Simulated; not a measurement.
# P10Ce2, PBE: a self-consistent calculation at fixed positions

Program: an electronic-structure code (development build), plane waves with its own PAW datasets. The cell is strained, with displaced atoms. It was generated, and needn't be a real material.

## Input

Lengths are in Å, energies in eV and positions fractional. Keys for the starting density, mixing and convergence are left out.

```yaml
crystal:
  lattice:
    - [4.798283, -0.018225, 0.010176]
    - [-0.035686, 9.378313, -0.006015]
    - [-1.319297, 0.001713, 5.249823]
  atoms:
    - { symbol: P, position: [0.862899, 0.081905, 0.539296] }
    - { symbol: P, position: [0.113907, 0.587713, 0.459669] }
    - { symbol: P, position: [0.132796, 0.908691, 0.462181] }
    - { symbol: P, position: [0.877409, 0.404359, 0.527178] }
    - { symbol: Ce, position: [0.450099, 0.252438, 0.125177] }
    - { symbol: Ce, position: [0.536666, 0.749693, 0.858199] }
    - { symbol: P, position: [0.79468, 0.0378, 0.900118] }
    - { symbol: P, position: [0.201026, 0.532473, 0.091911] }
    - { symbol: P, position: [0.204518, 0.966997, 0.095607] }
    - { symbol: P, position: [0.796596, 0.459762, 0.910005] }
    - { symbol: P, position: [0.210442, 0.246051, 0.579967] }
    - { symbol: P, position: [0.779803, 0.747564, 0.427505] }
kpoints:
  mp_grid: { grid: [4, 2, 4], shift: [0.0, 0.5, 0.5] }
magnetization:
  spin_polarized: false
scf:
  occupations: { method: fermi_dirac }
  lower_state_search: "off"
hamiltonian:
  pseudopotentials: { kind: paw }
  xc: pbe
basis:
  ecutwfc: 420
```

## Result

- Free energy: -20713.9221 eV per cell, -1726.1602 eV per atom (its zero depends on the PAW datasets)
- Energy extrapolated to zero smearing: -20713.6877 eV per cell
- Valence electrons: 74
- k-points at the start of the run: 16
- Spin: not polarised

Electrons near each atom are the smooth valence density's integral over a sphere (radii in Å: P 1.39, Ce 1.40). The spheres may overlap, only waves up to 11 Å⁻¹ are summed, and the values aren't ionic charges.

| Atom | Electrons |
|---|---|
| P 1 | 4.97 |
| P 2 | 4.99 |
| P 3 | 4.92 |
| P 4 | 4.96 |
| Ce 5 | 9.35 |
| Ce 6 | 9.34 |
| P 7 | 4.93 |
| P 8 | 4.90 |
| P 9 | 4.86 |
| P 10 | 4.84 |
| P 11 | 4.79 |
| P 12 | 4.76 |

Long-wave Fourier components of the smooth valence density, as its integral over the cell times exp(-iG·r), in electrons:

| h k l | d, Å | Re | Im |
|---|---|---|---|
| 0 1 0 | 9.378 | 0.02 | -0.31 |
| 0 0 1 | 5.253 | 2.99 | 0.54 |
| 0 2 0 | 4.689 | -4.65 | 0.37 |
| 1 0 0 | 4.656 | -0.90 | -0.39 |
| 0 1 -1 | 4.585 | 4.97 | -1.41 |
| 0 1 1 | 4.580 | -5.63 | -0.35 |
| 1 -1 0 | 4.183 | 2.29 | 0.28 |
| 1 1 0 | 4.158 | -2.81 | -0.30 |
| 1 0 -1 | 3.996 | -6.62 | -0.13 |
| 1 -1 -1 | 3.684 | 10.7 | -0.31 |
| 1 1 -1 | 3.669 | -9.52 | 0.04 |
| 0 2 -1 | 3.500 | -0.58 | 0.74 |
| 0 2 1 | 3.496 | 0.06 | -0.50 |
| 1 -2 0 | 3.317 | 14.0 | 0.43 |

This state isn't known to be the ground state.
